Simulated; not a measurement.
# CaPd5, a composed functional: a self-consistent calculation at fixed positions

Program: an electronic-structure code (development build), plane waves with its own PAW datasets. The cell is strained, with displaced atoms. It was generated, and needn't be a real material.

## Input

Lengths are in Å, energies in eV and positions fractional. Keys for the starting density, mixing and convergence are left out.

```yaml
crystal:
  lattice:
    - [2.658975, 4.340519, -0.156071]
    - [-2.584779, 4.297682, -0.105406]
    - [-0.041579, -0.123892, 4.18198]
  atoms:
    - { symbol: Ca, position: [0.005407, 0.998461, 0.009256] }
    - { symbol: Pd, position: [0.487569, 0.500956, 0.491227] }
    - { symbol: Pd, position: [0.49781, 0.011164, 0.49786] }
    - { symbol: Pd, position: [0.994551, 0.498325, 0.500395] }
    - { symbol: Pd, position: [0.329681, 0.347094, 0.990608] }
    - { symbol: Pd, position: [0.671907, 0.664259, 0.986189] }
kpoints:
  mp_grid: { grid: [4, 4, 4], shift: [0.5, 0.0, 0.5] }
magnetization:
  spin_polarized: false
scf:
  occupations: { method: fermi_dirac }
  lower_state_search: "off"
hamiltonian:
  pseudopotentials: { kind: paw }
  xc:
    exchange: { pbe: { weight: 1.0, kappa: 0.86, mu: 0.2637 } }
    correlation: lda
basis:
  ecutwfc: 420
```

## Result

- Free energy: -37143.3166 eV per cell, -6190.5528 eV per atom (its zero depends on the PAW datasets)
- Energy extrapolated to zero smearing: -37143.2297 eV per cell
- Valence electrons: 100
- k-points at the start of the run: 32
- Spin: not polarised

Electrons near each atom are the smooth valence density's integral over a sphere (radii in Å: Ca 1.40, Pd 1.40). The spheres may overlap, only waves up to 11 Å⁻¹ are summed, and the values aren't ionic charges.

| Atom | Electrons |
|---|---|
| Ca 1 | 8.55 |
| Pd 2 | 17.83 |
| Pd 3 | 17.70 |
| Pd 4 | 17.71 |
| Pd 5 | 17.73 |
| Pd 6 | 17.66 |

Long-wave Fourier components of the smooth valence density, as its integral over the cell times exp(-iG·r), in electrons:

| h k l | d, Å | Re | Im |
|---|---|---|---|
| 1 0 0 | 4.512 | -21.3 | -1.03 |
| 0 1 0 | 4.449 | -23.2 | -0.45 |
| 1 1 0 | 4.313 | -21.2 | 1.59 |
| 0 0 1 | 4.176 | -7.14 | 0.72 |
| 1 0 -1 | 3.140 | 6.76 | 0.86 |
| 1 1 -1 | 3.094 | 5.97 | 1.06 |
| 0 1 -1 | 3.067 | 5.02 | 2.19 |
| 0 1 1 | 3.022 | 4.33 | 0.58 |
| 1 0 1 | 2.995 | 5.77 | 0.20 |
| 1 1 1 | 2.914 | 6.23 | -2.26 |
| 1 -1 0 | 2.621 | 15.1 | 0.16 |
| 2 1 0 | 2.538 | 14.8 | -3.93 |
| 1 2 0 | 2.504 | 14.4 | -0.43 |
| 2 0 0 | 2.256 | 20.8 | 2.02 |

This state isn't known to be the ground state.
